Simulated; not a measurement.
# Zr2Bi4, HSE06: a self-consistent calculation at fixed positions

Program: an electronic-structure code (development build), plane waves with its own PAW datasets. The cell is a known structure type with other elements put in, then strained and with its atoms displaced. It was generated, and needn't be a real material.

## Input

Lengths are in Å, energies in eV and positions fractional. Keys for the starting density, mixing and convergence are left out.

```yaml
crystal:
  lattice:
    - [0.012388, 4.523723, 4.584876]
    - [4.54722, -0.02767, 4.624934]
    - [4.541681, 4.558242, -0.022131]
  atoms:
    - { symbol: Zr, position: [0.938391, 0.017713, 0.044] }
    - { symbol: Zr, position: [0.246695, 0.266879, 0.245496] }
    - { symbol: Bi, position: [0.609432, 0.6105, 0.639747] }
    - { symbol: Bi, position: [0.102541, 0.619761, 0.620138] }
    - { symbol: Bi, position: [0.578879, 0.688776, 0.088548] }
    - { symbol: Bi, position: [0.670965, 0.094203, 0.613641] }
kpoints:
  mp_grid: { grid: [2, 2, 2], shift: [0, 0, 0] }
magnetization:
  spin_polarized: false
scf:
  occupations: { method: fermi_dirac }
hamiltonian:
  pseudopotentials: { kind: paw }
  xc: hse06
basis:
  ecutwfc: 420
```

## Result

The hybrid ran on the mesh above. Its free energy and density were then corrected to a 4×4×4 mesh, by adding the change that a PBE run showed between the two meshes.

- Free energy: -57969.7909 eV per cell, -9661.6318 eV per atom (its zero depends on the PAW datasets)
- Valence electrons: 84
- k-points at the start of the run: 8
- Spin: not polarised

Electrons near each atom are the smooth valence density's integral over a sphere (radii in Å: Zr 1.40, Bi 1.40). The spheres may overlap, only waves up to 11 Å⁻¹ are summed, and the values aren't ionic charges.

| Atom | Electrons |
|---|---|
| Zr 1 | 9.60 |
| Zr 2 | 9.59 |
| Bi 3 | 12.81 |
| Bi 4 | 12.84 |
| Bi 5 | 12.83 |
| Bi 6 | 12.87 |

Long-wave Fourier components of the smooth valence density, as its integral over the cell times exp(-iG·r), in electrons:

| h k l | d, Å | Re | Im |
|---|---|---|---|
| 0 1 0 | 5.304 | -4.28 | 9.99 |
| 0 0 1 | 5.296 | -6.07 | 7.09 |
| 1 1 1 | 5.262 | -5.23 | -9.15 |
| 1 0 0 | 5.243 | -7.16 | 10.8 |
| 1 1 0 | 4.616 | -0.29 | 3.11 |
| 1 0 1 | 4.554 | -9.68 | -0.82 |
| 0 1 1 | 4.538 | -0.93 | -3.10 |
| 0 1 -1 | 3.264 | 14.1 | 5.82 |
| 1 2 1 | 3.242 | 12.1 | -5.15 |
| 1 0 -1 | 3.230 | 10.4 | 0.96 |
| 2 1 1 | 3.220 | 11.4 | -1.66 |
| 1 1 2 | 3.217 | 12.4 | -2.46 |
| 1 -1 0 | 3.212 | 10.5 | 12.2 |
| 1 2 0 | 2.789 | 17.4 | 13.9 |

This state isn't known to be the ground state.
